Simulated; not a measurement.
# Hg3Sr3O6, a composed functional: a self-consistent calculation at fixed positions

Program: an electronic-structure code (development build), plane waves with its own PAW datasets. The cell is a known structure type with other elements put in, at an estimated volume, with no exact symmetry. It was generated, and needn't be a real material.

## Input

Lengths are in Å, energies in eV and positions fractional. Keys for the starting density, mixing and convergence are left out.

```yaml
crystal:
  lattice:
    - [3.76128035, -0.00053324, -0.00289871]
    - [-1.88110169, 3.24218636, -0.0078938]
    - [-0.01436099, -0.05344809, 18.5964242]
  atoms:
    - { symbol: Hg, position: [0.374533, 0.994602, 0.66443] }
    - { symbol: Hg, position: [0.002135, 0.375279, 0.335066] }
    - { symbol: Hg, position: [0.636867, 0.639654, 0.997289] }
    - { symbol: Sr, position: [0.370942, 0.995059, 0.164853] }
    - { symbol: Sr, position: [0.986921, 0.361332, 0.835178] }
    - { symbol: Sr, position: [0.630609, 0.628645, 0.499616] }
    - { symbol: O, position: [0.629255, 0.641852, 0.10464] }
    - { symbol: O, position: [0.378333, 0.01955, 0.767804] }
    - { symbol: O, position: [0.990908, 0.374773, 0.436686] }
    - { symbol: O, position: [0.6459, 0.648349, 0.895364] }
    - { symbol: O, position: [0.008424, 0.369703, 0.230106] }
    - { symbol: O, position: [0.38111, 0.007092, 0.566084] }
kpoints:
  mp_grid: { grid: [6, 6, 1], shift: [0.0, 0.5, 0.5] }
magnetization:
  spin_polarized: false
scf:
  occupations: { method: gaussian, width: 0.2248 }
  lower_state_search: "off"
hamiltonian:
  pseudopotentials: { kind: paw }
  xc: { exchange: { rpw86: 0.26, slater: 0.74 }, correlation: lyp }
basis:
  ecutwfc: 420
```

## Result

- Free energy: -54280.4778 eV per cell, -4523.3731 eV per atom (its zero depends on the PAW datasets)
- Energy extrapolated to zero smearing: -54280.4778 eV per cell
- Valence electrons: 126
- k-points at the start of the run: 18
- Spin: not polarised

Electrons near each atom are the smooth valence density's integral over a sphere (radii in Å: Hg 1.40, Sr 1.40, O 0.95). The spheres may overlap, only waves up to 11 Å⁻¹ are summed, and the values aren't ionic charges.

| Atom | Electrons |
|---|---|
| Hg 1 | 19.12 |
| Hg 2 | 18.96 |
| Hg 3 | 18.90 |
| Sr 4 | 8.23 |
| Sr 5 | 8.20 |
| Sr 6 | 8.21 |
| O 7 | 5.63 |
| O 8 | 5.66 |
| O 9 | 5.69 |
| O 10 | 5.68 |
| O 11 | 5.64 |
| O 12 | 5.73 |

Long-wave Fourier components of the smooth valence density, as the integral over the cell of the density times exp(-iG·r), in electrons:

| h k l | d, Å | Re | Im |
|---|---|---|---|
| 0 0 1 | 18.596 | -0.34 | 0.38 |
| 0 0 2 | 9.298 | 0.73 | 0.31 |
| 0 0 3 | 6.199 | 16.2 | 1.01 |
| 0 0 4 | 4.649 | -2.31 | 1.31 |
| 0 0 5 | 3.719 | 1.07 | 1.04 |
| 1 -1 0 | 3.254 | -11.2 | 0.79 |
| 1 0 0 | 3.253 | -10.2 | 1.63 |
| 0 1 0 | 3.242 | -9.23 | 1.11 |
| 1 0 -1 | 3.207 | -20.3 | 40.2 |
| 1 -1 1 | 3.206 | 46.3 | 0.69 |
| 1 -1 -1 | 3.204 | 7.38 | 0.69 |
| 1 0 1 | 3.202 | -3.69 | -5.68 |
| 0 1 -1 | 3.197 | -2.46 | -5.38 |
| 0 1 1 | 3.191 | -20.6 | 40.4 |

This state isn't known to be the ground state.
